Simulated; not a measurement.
# Na2Sc2O6, PBEsol +U: a self-consistent calculation at fixed positions

Program: an electronic-structure code (development build), plane waves with its own PAW datasets. The cell is a known structure type with other elements put in, at an estimated volume. It was generated, and needn't be a real material.

## Input

Lengths are in Å, energies in eV and positions fractional. Keys for the starting density, mixing and convergence are left out.

```yaml
crystal:
  lattice:
    - [2.706846, 4.688389, 0.0]
    - [-2.706846, 4.688389, 0.0]
    - [0.0, -3.125593, 5.280425]
  atoms:
    - { symbol: Na, position: [0.357, 0.357, 0.071] }
    - { symbol: Na, position: [0.643, 0.643, 0.929] }
    - { symbol: Sc, position: [0.1494, 0.1494, 0.4482] }
    - { symbol: Sc, position: [0.8506, 0.8506, 0.5518] }
    - { symbol: O, position: [0.545, 0.981, 0.717] }
    - { symbol: O, position: [0.191, 0.545, 0.717] }
    - { symbol: O, position: [0.981, 0.191, 0.717] }
    - { symbol: O, position: [0.455, 0.019, 0.283] }
    - { symbol: O, position: [0.809, 0.455, 0.283] }
    - { symbol: O, position: [0.019, 0.809, 0.283] }
kpoints:
  mp_grid: { grid: [4, 4, 4], shift: [0.0, 0.0, 0.5] }
magnetization:
  spin_polarized: false
scf:
  occupations: { method: methfessel_paxton, width: 0.0253 }
  lower_state_search: "off"
hamiltonian:
  pseudopotentials: { kind: paw }
  xc: pbesol
  hubbard:
    projectors: all-electron-ortho-atomic
    sites: [{ species: Sc, l: d, u_eff: 5.75 }]
basis:
  ecutwfc: 420
```

## Result

- Free energy: -10534.0367 eV per cell, -1053.4037 eV per atom (its zero depends on the PAW datasets)
- Energy extrapolated to zero smearing: -10534.0367 eV per cell
- Valence electrons: 76
- k-points at the start of the run: 12
- Spin: not polarised

Electrons near each atom are the smooth valence density's integral over a sphere (radii in Å: Na 1.40, Sc 1.40, O 0.95). The spheres may overlap, only waves up to 11 Å⁻¹ are summed, and the values aren't ionic charges.

| Atom | Electrons |
|---|---|
| Na 1 | 8.38 |
| Na 2 | 8.38 |
| Sc 3 | 10.36 |
| Sc 4 | 10.36 |
| O 5 | 5.56 |
| O 6 | 5.56 |
| O 7 | 5.56 |
| O 8 | 5.56 |
| O 9 | 5.56 |
| O 10 | 5.56 |

Eigenvalues of the Hubbard occupation matrices (for one spin):

- Sc 3 3d: 0.09 0.10 0.10 0.20 0.20
- Sc 4 3d: 0.09 0.10 0.10 0.20 0.20

Long-wave Fourier components of the smooth valence density, as its integral over the cell times exp(-iG·r), in electrons:

| h k l | d, Å | Re | Im |
|---|---|---|---|
| 0 0 1 | 5.280 | -9.06 | 0.00 |
| 0 1 0 | 4.496 | 4.31 | 0.00 |
| 1 0 0 | 4.496 | 4.31 | 0.00 |
| 1 1 -1 | 4.496 | 4.31 | 0.00 |
| 0 1 -1 | 4.035 | -14.2 | 0.00 |
| 1 0 -1 | 4.035 | -14.2 | 0.00 |
| 1 1 0 | 4.035 | -14.2 | 0.00 |
| 0 1 1 | 3.025 | -18.3 | 0.00 |
| 1 0 1 | 3.025 | -18.3 | 0.00 |
| 1 1 -2 | 3.025 | -18.3 | 0.00 |
| 1 -1 0 | 2.707 | 13.5 | 0.00 |
| 1 2 -1 | 2.707 | 13.5 | 0.00 |
| 2 1 -1 | 2.707 | 13.5 | 0.00 |
| 0 0 2 | 2.640 | -5.41 | 0.00 |

This state isn't known to be the ground state.
